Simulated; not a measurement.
# DyPt, r2SCAN +U: a self-consistent calculation at fixed positions

Program: an electronic-structure code (development build), plane waves with its own PAW datasets. The cell is a known structure type with other elements put in, then strained and with its atoms displaced. It was generated, and needn't be a real material.

## Input

Lengths are in Å, energies in eV and positions fractional. Keys for the starting density, mixing and convergence are left out.

```yaml
crystal:
  lattice:
    - [3.58815, 0.01797, -0.015606]
    - [0.01797, 3.506295, 0.027617]
    - [-0.015606, 0.027617, 3.481577]
  atoms:
    - { symbol: Dy, position: [0.505177, 0.505083, 0.47349], spin: 5.0 }
    - { symbol: Pt, position: [0.018786, 3.1e-05, 0.994299], spin: 0.0 }
kpoints:
  mp_grid: { grid: [5, 5, 5], shift: [0.0, 0.5, 0.5] }
magnetization:
  spin_polarized: true
scf:
  occupations: { method: methfessel_paxton, width: 0.0137 }
hamiltonian:
  pseudopotentials: { kind: paw }
  xc: r2scan
  hubbard: { projectors: atomic, sites: [{ species: Dy, l: f, u_eff: 2.65 }] }
basis:
  ecutwfc: 500
```

## Result

- Free energy: -23157.2317 eV per cell, -11578.6158 eV per atom (its zero depends on the PAW datasets)
- Energy extrapolated to zero smearing: -23157.2317 eV per cell
- Valence electrons: 38
- k-points at the start of the run: 63
- Spin: collinear
- Total spin moment of the cell: about 5.3 μB

Electrons near each atom are the smooth valence density's integral over a sphere (radii in Å: Dy 1.40, Pt 1.40). The spheres may overlap, only waves up to 11 Å⁻¹ are summed, and the values aren't ionic charges. The spin moments are the program's own, from other spheres that don't overlap.

| Atom | Electrons | Spin moment, μB |
|---|---|---|
| Dy 1 | 17.71 | 5.08 |
| Pt 2 | 17.01 | 0.02 |

Eigenvalues of the Hubbard occupation matrices (spin up; spin down):

- Dy 1 4f: 1.00 1.00 1.00 1.00 1.00 1.00 1.00; 0.01 0.01 0.01 0.02 0.02 1.00 1.00

Long-wave Fourier components of the smooth valence density, as the integral over the cell of the density times exp(-iG·r), in electrons:

| h k l | d, Å | Re | Im |
|---|---|---|---|
| 1 0 0 | 3.588 | -1.43 | -1.05 |
| 0 1 0 | 3.506 | -1.37 | 0.44 |
| 0 0 1 | 3.481 | -1.19 | -1.85 |
| 1 1 0 | 2.520 | 19.7 | -1.76 |
| 1 0 -1 | 2.510 | 19.4 | -3.50 |
| 1 -1 0 | 2.495 | 19.6 | -1.06 |
| 0 1 1 | 2.490 | 19.5 | 1.75 |
| 1 0 1 | 2.487 | 19.4 | 0.69 |
| 0 1 -1 | 2.451 | 19.0 | -2.39 |
| 1 1 1 | 2.046 | -2.24 | -1.43 |
| 1 -1 -1 | 2.045 | -2.21 | 0.46 |
| 1 1 -1 | 2.037 | -2.11 | 1.01 |
| 1 -1 1 | 2.011 | -2.18 | -1.94 |
| 2 0 0 | 1.794 | 12.3 | -1.69 |

This state isn't known to be the ground state. An open f shell has many self-consistent states, and a run often ends in a higher one.
